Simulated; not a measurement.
# Yb2Cl2O4H4, PBE: a self-consistent calculation at fixed positions

Program: an electronic-structure code (development build), plane waves with its own PAW datasets. The cell is strained, with displaced atoms. It was generated, and needn't be a real material.

## Input

Lengths are in Å, energies in eV and positions fractional. Keys for the starting density, mixing and convergence are left out.

```yaml
crystal:
  lattice:
    - [6.310655, 0.101117, 0.062646]
    - [0.057755, 3.659651, 0.018346]
    - [-1.710948, 0.004374, 6.555707]
  atoms:
    - { symbol: Yb, position: [0.291829, 0.243421, 0.12385] }
    - { symbol: Yb, position: [0.725541, 0.76174, 0.894368] }
    - { symbol: Cl, position: [0.219881, 0.745886, 0.429292] }
    - { symbol: Cl, position: [0.777244, 0.24999, 0.579908] }
    - { symbol: O, position: [0.100532, 0.737085, 0.903263] }
    - { symbol: O, position: [0.896439, 0.248737, 0.099201] }
    - { symbol: H, position: [0.140789, 0.732917, 0.771541] }
    - { symbol: H, position: [0.870774, 0.255151, 0.23581] }
    - { symbol: O, position: [0.532283, 0.754493, 0.163266] }
    - { symbol: O, position: [0.458969, 0.27855, 0.85417] }
    - { symbol: H, position: [0.640053, 0.750796, 0.29889] }
    - { symbol: H, position: [0.340466, 0.250671, 0.697589] }
kpoints:
  mp_grid: { grid: [3, 5, 3], shift: [0.5, 0.0, 0.0] }
magnetization:
  spin_polarized: false
scf:
  occupations: { method: fermi_dirac }
  lower_state_search: "off"
hamiltonian:
  pseudopotentials: { kind: paw }
  xc: pbe
basis:
  ecutwfc: 420
```

## Result

- Free energy: -32093.2372 eV per cell, -2674.4364 eV per atom (its zero depends on the PAW datasets)
- Energy extrapolated to zero smearing: -32092.9400 eV per cell
- Valence electrons: 90
- k-points at the start of the run: 23
- Spin: not polarised

Electrons near each atom are the smooth valence density's integral over a sphere (radii in Å: Yb 1.40, Cl 1.28, O 0.95, H 0.66). The spheres may overlap, only waves up to 11 Å⁻¹ are summed, and the values aren't ionic charges.

| Atom | Electrons |
|---|---|
| Yb 1 | 21.89 |
| Yb 2 | 21.87 |
| Cl 3 | 6.21 |
| Cl 4 | 6.20 |
| O 5 | 5.81 |
| O 6 | 5.84 |
| H 7 | 1.00 |
| H 8 | 1.02 |
| O 9 | 5.83 |
| O 10 | 5.69 |
| H 11 | 0.97 |
| H 12 | 0.69 |

Long-wave Fourier components of the smooth valence density, as its integral over the cell times exp(-iG·r), in electrons:

| h k l | d, Å | Re | Im |
|---|---|---|---|
| 0 0 1 | 6.572 | 37.0 | -1.97 |
| 1 0 0 | 6.119 | -8.42 | 0.18 |
| 1 0 -1 | 5.146 | 16.7 | -0.48 |
| 1 0 1 | 4.018 | -26.9 | 3.63 |
| 0 1 0 | 3.658 | 0.75 | 0.05 |
| 0 0 2 | 3.286 | 6.88 | -0.44 |
| 1 0 -2 | 3.242 | 25.2 | 1.69 |
| 0 1 1 | 3.209 | -15.7 | 0.08 |
| 1 1 0 | 3.187 | -22.0 | 2.86 |
| 0 1 -1 | 3.183 | 17.3 | 1.58 |
| 1 -1 0 | 3.095 | 21.7 | -0.47 |
| 2 0 -1 | 3.074 | -19.3 | 2.94 |
| 2 0 0 | 3.060 | -26.4 | 3.63 |
| 1 1 -1 | 3.011 | -17.6 | 0.44 |

This state isn't known to be the ground state.
